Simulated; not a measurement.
# RhTi, a composed functional: a self-consistent calculation at fixed positions

Program: an electronic-structure code (development build), plane waves with its own PAW datasets. The cell is a known structure type with other elements put in, at an estimated volume. It was generated, and needn't be a real material.

## Input

Lengths are in Å, energies in eV and positions fractional. Keys for the starting density, mixing and convergence are left out.

```yaml
crystal:
  lattice:
    - [3.044531, 0.0, 0.0]
    - [0.0, 3.044531, 0.0]
    - [0.0, 0.0, 3.044531]
  atoms:
    - { symbol: Rh, position: [0.5, 0.5, 0.5], spin: 1.0 }
    - { symbol: Ti, position: [0.0, 0.0, 0.0], spin: 1.0 }
kpoints:
  mp_grid: { grid: [6, 6, 6], shift: [0, 0, 0] }
magnetization:
  spin_polarized: true
scf:
  occupations: { method: fermi_dirac, width: 0.0912 }
hamiltonian:
  pseudopotentials: { kind: paw }
  xc:
    exchange: hjs_pbesol
    correlation: pbesol
    exx: { coeff: 0.334, omega: 0.206 }
basis:
  ecutwfc: 420
```

## Result

- Free energy: -8849.6071 eV per cell, -4424.8035 eV per atom (its zero depends on the PAW datasets)
- Energy extrapolated to zero smearing: -8849.5879 eV per cell
- Valence electrons: 29
- k-points at the start of the run: 20
- Spin: collinear
- Total spin moment of the cell: about 0.7 μB

Electrons near each atom are the smooth valence density's integral over a sphere (radii in Å: Rh 1.40, Ti 1.40). The spheres may overlap, only waves up to 11 Å⁻¹ are summed, and the values aren't ionic charges. The spin moments are the program's own, from other spheres that don't overlap.

| Atom | Electrons | Spin moment, μB |
|---|---|---|
| Rh 1 | 16.59 | 0.51 |
| Ti 2 | 11.13 | 0.20 |

Long-wave Fourier components of the smooth valence density, as its integral over the cell times exp(-iG·r), in electrons:

| h k l | d, Å | Re | Im |
|---|---|---|---|
| 0 0 1 | 3.045 | -3.58 | 0.00 |
| 0 1 0 | 3.045 | -3.58 | 0.00 |
| 1 0 0 | 3.045 | -3.58 | 0.00 |
| 0 1 1 | 2.153 | 12.5 | 0.00 |
| 0 1 -1 | 2.153 | 12.5 | 0.00 |
| 1 0 1 | 2.153 | 12.5 | 0.00 |
| 1 0 -1 | 2.153 | 12.5 | 0.00 |
| 1 1 0 | 2.153 | 12.5 | 0.00 |
| 1 -1 0 | 2.153 | 12.5 | 0.00 |
| 1 1 1 | 1.758 | -1.30 | 0.00 |
| 1 1 -1 | 1.758 | -1.30 | 0.00 |
| 1 -1 1 | 1.758 | -1.30 | 0.00 |
| 1 -1 -1 | 1.758 | -1.30 | 0.00 |
| 0 0 2 | 1.522 | 6.90 | 0.00 |

This state isn't known to be the ground state.
